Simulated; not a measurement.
# SeCsCl6, PBE: a self-consistent calculation at fixed positions

Program: an electronic-structure code (development build), plane waves with its own PAW datasets. The cell is a crystal's, with a point defect. It was generated, and needn't be a real material.

## Input

Lengths are in Å, energies in eV and positions fractional. Keys for the starting density, mixing and convergence are left out.

```yaml
crystal:
  lattice:
    - [0.23308, 5.291505, 5.196207]
    - [5.094942, 0.163985, 5.265303]
    - [5.060413, 5.326072, 0.198513]
  atoms:
    - { symbol: Se, position: [0.997527, 0.996841, 0.011184] }
    - { symbol: Cs, position: [0.761751, 0.734148, 0.748417] }
    - { symbol: Cl, position: [0.762827, 0.243387, 0.230151] }
    - { symbol: Cl, position: [0.235296, 0.762872, 0.235839] }
    - { symbol: Cl, position: [0.233962, 0.767936, 0.762951] }
    - { symbol: Cl, position: [0.769069, 0.230568, 0.773054] }
    - { symbol: Cl, position: [0.236026, 0.236185, 0.76179] }
    - { symbol: Cl, position: [0.765952, 0.765689, 0.236379] }
kpoints:
  mp_grid: { grid: [3, 3, 3], shift: [0.5, 0.0, 0.0] }
magnetization:
  spin_polarized: false
scf:
  occupations: { method: fermi_dirac }
  lower_state_search: "off"
hamiltonian:
  pseudopotentials: { kind: paw }
  xc: pbe
basis:
  ecutwfc: 420
```

## Result

- Free energy: -17622.0469 eV per cell, -2202.7559 eV per atom (its zero depends on the PAW datasets)
- Energy extrapolated to zero smearing: -17621.9308 eV per cell
- Valence electrons: 67
- k-points at the start of the run: 14
- Spin: not polarised

Electrons near each atom are the smooth valence density's integral over a sphere (radii in Å: Se 1.40, Cs 1.40, Cl 1.28). The spheres may overlap, only waves up to 11 Å⁻¹ are summed, and the values aren't ionic charges.

| Atom | Electrons |
|---|---|
| Se 1 | 14.88 |
| Cs 2 | 6.69 |
| Cl 3 | 6.15 |
| Cl 4 | 6.12 |
| Cl 5 | 6.12 |
| Cl 6 | 6.10 |
| Cl 7 | 6.11 |
| Cl 8 | 6.12 |

Long-wave Fourier components of the smooth valence density, as its integral over the cell times exp(-iG·r), in electrons:

| h k l | d, Å | Re | Im |
|---|---|---|---|
| 1 1 1 | 6.123 | 18.1 | -7.07 |
| 0 1 0 | 5.871 | 16.5 | 6.59 |
| 0 0 1 | 5.812 | 17.3 | 5.40 |
| 1 0 0 | 5.754 | 17.7 | 6.46 |
| 1 0 1 | 5.223 | 18.8 | 0.44 |
| 1 1 0 | 5.125 | 18.6 | 0.25 |
| 0 1 1 | 4.953 | 18.5 | -1.24 |
| 2 1 1 | 3.702 | 7.53 | 0.07 |
| 1 1 2 | 3.664 | 7.46 | -0.79 |
| 1 2 1 | 3.659 | 7.35 | 0.83 |
| 0 1 -1 | 3.616 | 7.33 | 0.63 |
| 1 -1 0 | 3.528 | 7.26 | -0.83 |
| 1 0 -1 | 3.472 | 7.21 | 0.98 |
| 2 1 2 | 3.200 | 10.2 | 2.61 |

This state isn't known to be the ground state.
